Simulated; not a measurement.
# Mn3Rh3Sb3, a composed functional: a self-consistent calculation at fixed positions

Program: an electronic-structure code (development build), plane waves with its own PAW datasets. The cell is a known structure type with other elements put in, then strained and with its atoms displaced. It was generated, and needn't be a real material.

## Input

Lengths are in Å, energies in eV and positions fractional. Keys for the starting density, mixing and convergence are left out.

```yaml
crystal:
  lattice:
    - [6.796268, -0.02268, 0.032358]
    - [-3.417776, 5.861517, 0.03194]
    - [0.01854, 0.031836, 3.940987]
  atoms:
    - { symbol: Mn, position: [0.573378, 0.971407, 0.504418] }
    - { symbol: Mn, position: [0.425136, 0.429661, 0.521717] }
    - { symbol: Mn, position: [0.970145, 0.542394, 0.539715] }
    - { symbol: Rh, position: [0.25285, 0.992573, 0.019998] }
    - { symbol: Rh, position: [0.746576, 0.750079, 0.974365] }
    - { symbol: Rh, position: [0.00282, 0.256001, 0.999494] }
    - { symbol: Sb, position: [0.016647, 0.007438, 0.456448] }
    - { symbol: Sb, position: [0.342571, 0.666564, 0.027679] }
    - { symbol: Sb, position: [0.684868, 0.324284, 0.012723] }
kpoints:
  mp_grid: { grid: [3, 3, 5], shift: [0.5, 0.0, 0.5] }
magnetization:
  spin_polarized: false
scf:
  occupations: { method: fermi_dirac }
  lower_state_search: "off"
hamiltonian:
  pseudopotentials: { kind: paw }
  xc: { exchange: { b88: 0.68, rpbe: 0.32 }, correlation: lda }
basis:
  ecutwfc: 420
```

## Result

- Free energy: -50869.9894 eV per cell, -5652.2210 eV per atom (its zero depends on the PAW datasets)
- Energy extrapolated to zero smearing: -50869.6749 eV per cell
- Valence electrons: 141
- k-points at the start of the run: 23
- Spin: not polarised

Electrons near each atom are the smooth valence density's integral over a sphere (radii in Å: Mn 1.40, Rh 1.40, Sb 1.40). The spheres may overlap, only waves up to 11 Å⁻¹ are summed, and the values aren't ionic charges.

| Atom | Electrons |
|---|---|
| Mn 1 | 14.26 |
| Mn 2 | 14.20 |
| Mn 3 | 14.30 |
| Rh 4 | 16.48 |
| Rh 5 | 16.41 |
| Rh 6 | 16.56 |
| Sb 7 | 13.51 |
| Sb 8 | 13.45 |
| Sb 9 | 13.44 |

Long-wave Fourier components of the smooth valence density, as its integral over the cell times exp(-iG·r), in electrons:

| h k l | d, Å | Re | Im |
|---|---|---|---|
| 1 -1 0 | 5.894 | 3.10 | 3.76 |
| 1 0 0 | 5.859 | 4.12 | 1.86 |
| 0 1 0 | 5.849 | 3.07 | -0.03 |
| 0 0 1 | 3.941 | 14.0 | -0.22 |
| 2 -1 0 | 3.398 | 2.59 | -2.91 |
| 1 -2 0 | 3.392 | 6.68 | -7.16 |
| 1 1 0 | 3.373 | 1.85 | -13.7 |
| 1 0 1 | 3.295 | -2.16 | -0.65 |
| 0 1 1 | 3.293 | 0.90 | -6.26 |
| 1 -1 1 | 3.276 | -1.38 | -0.82 |
| 1 -1 -1 | 3.276 | -1.74 | 0.35 |
| 1 0 -1 | 3.245 | 6.33 | -0.15 |
| 0 1 -1 | 3.244 | 3.42 | 6.89 |
| 2 -2 0 | 2.947 | 10.9 | 0.86 |

This state isn't known to be the ground state.
